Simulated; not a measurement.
# WB2, r2SCAN with spin-orbit coupling: a self-consistent calculation at fixed positions

Program: an electronic-structure code (development build), plane waves with its own PAW datasets. The cell is a known structure type with other elements put in, at an estimated volume. It was generated, and needn't be a real material.

## Input

Lengths are in Å, energies in eV and positions fractional. Keys for the starting density, mixing and convergence are left out.

```yaml
crystal:
  lattice:
    - [3.066311, 0.0, 0.0]
    - [-1.533156, 2.655506, 0.0]
    - [0.0, 0.0, 3.129648]
  atoms:
    - { symbol: W, position: [0.0, 0.0, 0.0] }
    - { symbol: B, position: [0.3333, 0.6667, 0.5] }
    - { symbol: B, position: [0.6666, 0.3333, 0.5] }
kpoints:
  mp_grid: { grid: [7, 7, 6], shift: [0.0, 0.0, 0.5] }
magnetization:
  noncollinear: true
  spin_orbit: true
scf:
  occupations: { method: cold, width: 0.2415 }
hamiltonian:
  pseudopotentials: { kind: paw_fr }
  xc: r2scan
basis:
  ecutwfc: 500
```

## Result

- Free energy: -10686.2290 eV per cell, -3562.0763 eV per atom (its zero depends on the PAW datasets)
- Energy extrapolated to zero smearing: -10686.2250 eV per cell
- Valence electrons: 20
- k-points at the start of the run: 48
- Spin: spinor wavefunctions, with every site's spin moment under 0.01 μB

Electrons near each atom are the smooth valence density's integral over a sphere (radii in Å: W 1.40, B 1.15). The spheres may overlap, only waves up to 11 Å⁻¹ are summed, and the values aren't ionic charges.

| Atom | Electrons |
|---|---|
| W 1 | 12.98 |
| B 2 | 3.61 |
| B 3 | 3.61 |

Long-wave Fourier components of the smooth valence density, as its integral over the cell times exp(-iG·r), in electrons:

| h k l | d, Å | Re | Im |
|---|---|---|---|
| 0 0 1 | 3.130 | 4.75 | 0.00 |
| 0 1 0 | 2.655 | 5.17 | 0.00 |
| 1 0 0 | 2.655 | 5.16 | 0.00 |
| 1 -1 0 | 2.655 | 5.16 | 0.00 |
| 0 1 1 | 2.025 | 4.56 | 0.00 |
| 0 1 -1 | 2.025 | 4.56 | 0.00 |
| 1 0 1 | 2.025 | 4.56 | 0.00 |
| 1 0 -1 | 2.025 | 4.56 | 0.00 |
| 1 -1 1 | 2.025 | 4.56 | 0.00 |
| 1 -1 -1 | 2.025 | 4.56 | 0.00 |
| 0 0 2 | 1.565 | 2.28 | 0.00 |
| 1 1 0 | 1.533 | 2.07 | 0.00 |
| 1 -2 0 | 1.533 | 2.07 | 0.00 |
| 2 -1 0 | 1.533 | 2.07 | 0.00 |

This state isn't known to be the ground state.
